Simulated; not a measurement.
# Li6Ce2Pb4, PBE +U: a self-consistent calculation at fixed positions

Program: an electronic-structure code (development build), plane waves with its own PAW datasets. The cell is a known structure type with other elements put in, at an estimated volume. It was generated, and needn't be a real material.

## Input

Lengths are in Å, energies in eV and positions fractional. Keys for the starting density, mixing and convergence are left out.

```yaml
crystal:
  lattice:
    - [2.30845069, 3.99835105, 0.0]
    - [-4.61690138, 7.99670209, 0.0]
    - [0.0, 0.0, 7.35487325]
  atoms:
    - { symbol: Li, position: [0.3333, 0.1667, 0.644], spin: 0.0 }
    - { symbol: Li, position: [0.3333, 0.6667, 0.644], spin: 0.0 }
    - { symbol: Li, position: [0.6667, 0.3333, 0.356], spin: 0.0 }
    - { symbol: Li, position: [0.6667, 0.8333, 0.356], spin: 0.0 }
    - { symbol: Li, position: [0.0, 0.0, 0.5], spin: 0.0 }
    - { symbol: Li, position: [0.0, 0.5, 0.5], spin: 0.0 }
    - { symbol: Ce, position: [0.0, 0.0, 0.0], spin: 1.0 }
    - { symbol: Ce, position: [0.0, 0.5, 0.0], spin: 1.0 }
    - { symbol: Pb, position: [0.3333, 0.1667, 0.25219], spin: 0.0 }
    - { symbol: Pb, position: [0.3333, 0.6667, 0.25219], spin: 0.0 }
    - { symbol: Pb, position: [0.6667, 0.3333, 0.74781], spin: 0.0 }
    - { symbol: Pb, position: [0.6667, 0.8333, 0.74781], spin: 0.0 }
kpoints:
  mp_grid: { grid: [5, 3, 3], shift: [0.0, 0.5, 0.5] }
magnetization:
  spin_polarized: true
scf:
  occupations: { method: fermi_dirac }
  lower_state_search: full
hamiltonian:
  pseudopotentials: { kind: paw }
  xc: pbe
  hubbard:
    projectors: all-electron-ortho-atomic
    sites: [{ species: Ce, l: f, u_eff: 2.58 }]
basis:
  ecutwfc: 420
```

## Result

- Free energy: -62008.4060 eV per cell, -5167.3672 eV per atom (its zero depends on the PAW datasets)
- Energy extrapolated to zero smearing: -62008.2980 eV per cell
- Valence electrons: 98
- k-points at the start of the run: 23 (the crystal's symmetry wasn't imposed)
- Spin: collinear
- Total spin moment of the cell: about 0.0 μB

Electrons near each atom are the smooth valence density's integral over a sphere (radii in Å: Li 1.40, Ce 1.40, Pb 1.40). The spheres may overlap, only waves up to 11 Å⁻¹ are summed, and the values aren't ionic charges. The spin moments are the program's own, from other spheres that don't overlap.

| Atom | Electrons | Spin moment, μB |
|---|---|---|
| Li 1 | 2.79 | 0.00 |
| Li 2 | 2.79 | 0.00 |
| Li 3 | 2.79 | 0.00 |
| Li 4 | 2.79 | 0.00 |
| Li 5 | 2.59 | 0.00 |
| Li 6 | 2.59 | 0.00 |
| Ce 7 | 9.31 | -1.00 |
| Ce 8 | 9.31 | 1.00 |
| Pb 9 | 12.19 | 0.00 |
| Pb 10 | 12.19 | 0.00 |
| Pb 11 | 12.19 | 0.00 |
| Pb 12 | 12.19 | 0.00 |

Long-wave Fourier components of the smooth valence density, as its integral over the cell times exp(-iG·r), in electrons:

| h k l | d, Å | Re | Im |
|---|---|---|---|
| 0 0 1 | 7.355 | 7.30 | 0.00 |
| 1 0 0 | 3.998 | -5.90 | 0.00 |
| 0 2 0 | 3.998 | -5.94 | 0.00 |
| 1 2 0 | 3.998 | -5.90 | 0.00 |
| 0 0 2 | 3.677 | -22.0 | 0.00 |
| 1 0 1 | 3.513 | -14.4 | 0.00 |
| 1 0 -1 | 3.513 | 34.8 | 0.00 |
| 0 2 1 | 3.513 | -14.5 | 0.00 |
| 0 2 -1 | 3.513 | 34.8 | 0.00 |
| 1 2 1 | 3.513 | 34.8 | 0.00 |
| 1 2 -1 | 3.513 | -14.4 | 0.00 |
| 1 0 2 | 2.707 | 19.8 | 0.00 |
| 1 0 -2 | 2.707 | 30.4 | 0.00 |
| 0 2 2 | 2.707 | 19.8 | 0.00 |

This state isn't known to be the ground state. An open f shell has many self-consistent states, and a run often ends in a higher one.
